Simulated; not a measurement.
# K2ScF6Na, a composed functional: a self-consistent calculation at fixed positions

Program: an electronic-structure code (development build), plane waves with its own PAW datasets. The cell is strained, with displaced atoms. It was generated, and needn't be a real material.

## Input

Lengths are in Å, energies in eV and positions fractional. Keys for the starting density, mixing and convergence are left out.

```yaml
crystal:
  lattice:
    - [0.03092, 4.120839, 4.133121]
    - [4.129811, 0.036537, 4.127503]
    - [4.187453, 4.172864, -0.021106]
  atoms:
    - { symbol: K, position: [0.242566, 0.248567, 0.245454] }
    - { symbol: K, position: [0.768885, 0.755677, 0.745633] }
    - { symbol: Sc, position: [0.006202, 0.990405, 0.988996] }
    - { symbol: F, position: [0.754703, 0.251378, 0.227299] }
    - { symbol: F, position: [0.24408, 0.763619, 0.240744] }
    - { symbol: F, position: [0.221459, 0.779272, 0.774947] }
    - { symbol: F, position: [0.758074, 0.237752, 0.764742] }
    - { symbol: F, position: [0.23694, 0.228517, 0.773728] }
    - { symbol: F, position: [0.762971, 0.764282, 0.249412] }
    - { symbol: Na, position: [0.506961, 0.495623, 0.500401] }
kpoints:
  mp_grid: { grid: [2, 2, 2], shift: [0, 0, 0] }
magnetization:
  spin_polarized: false
scf:
  occupations: { method: methfessel_paxton, width: 0.0119 }
hamiltonian:
  pseudopotentials: { kind: paw }
  xc:
    exchange: pbe
    correlation: pbe
    exx: { coeff: 0.484, omega: 0.33 }
total_charge: 2
basis:
  ecutwfc: 420
```

## Result

The hybrid ran on the mesh above. Its free energy and density were then corrected to a 4×4×4 mesh, by adding the change that a PBE run showed between the two meshes.

- Free energy: -11564.8548 eV per cell, -1156.4855 eV per atom (its zero depends on the PAW datasets)
- Valence electrons: 78
- k-points at the start of the run: 8
- Spin: not polarised

Electrons near each atom are the smooth valence density's integral over a sphere (radii in Å: K 1.40, Sc 1.40, F 0.96, Na 1.40). The spheres may overlap, only waves up to 11 Å⁻¹ are summed, and the values aren't ionic charges.

| Atom | Electrons |
|---|---|
| K 1 | 7.79 |
| K 2 | 7.79 |
| Sc 3 | 10.74 |
| F 4 | 6.57 |
| F 5 | 6.60 |
| F 6 | 6.78 |
| F 7 | 6.65 |
| F 8 | 6.63 |
| F 9 | 6.64 |
| Na 10 | 8.57 |

Long-wave Fourier components of the smooth valence density, as its integral over the cell times exp(-iG·r), in electrons:

| h k l | d, Å | Re | Im |
|---|---|---|---|
| 0 0 1 | 4.828 | 4.35 | 0.60 |
| 1 1 1 | 4.795 | 2.71 | 0.89 |
| 1 0 0 | 4.747 | 4.53 | 0.04 |
| 0 1 0 | 4.739 | 4.35 | 0.27 |
| 0 1 1 | 4.142 | 15.0 | 1.35 |
| 1 1 0 | 4.141 | 15.1 | -0.02 |
| 1 0 1 | 4.128 | 14.8 | 0.22 |
| 1 1 2 | 2.956 | 12.3 | 0.46 |
| 1 0 -1 | 2.938 | 12.4 | -3.12 |
| 0 1 -1 | 2.929 | 12.2 | -2.38 |
| 1 2 1 | 2.919 | 12.2 | 1.91 |
| 2 1 1 | 2.918 | 12.0 | 0.76 |
| 1 -1 0 | 2.893 | 12.1 | -3.32 |
| 0 1 2 | 2.517 | -3.79 | 1.19 |

This state isn't known to be the ground state.
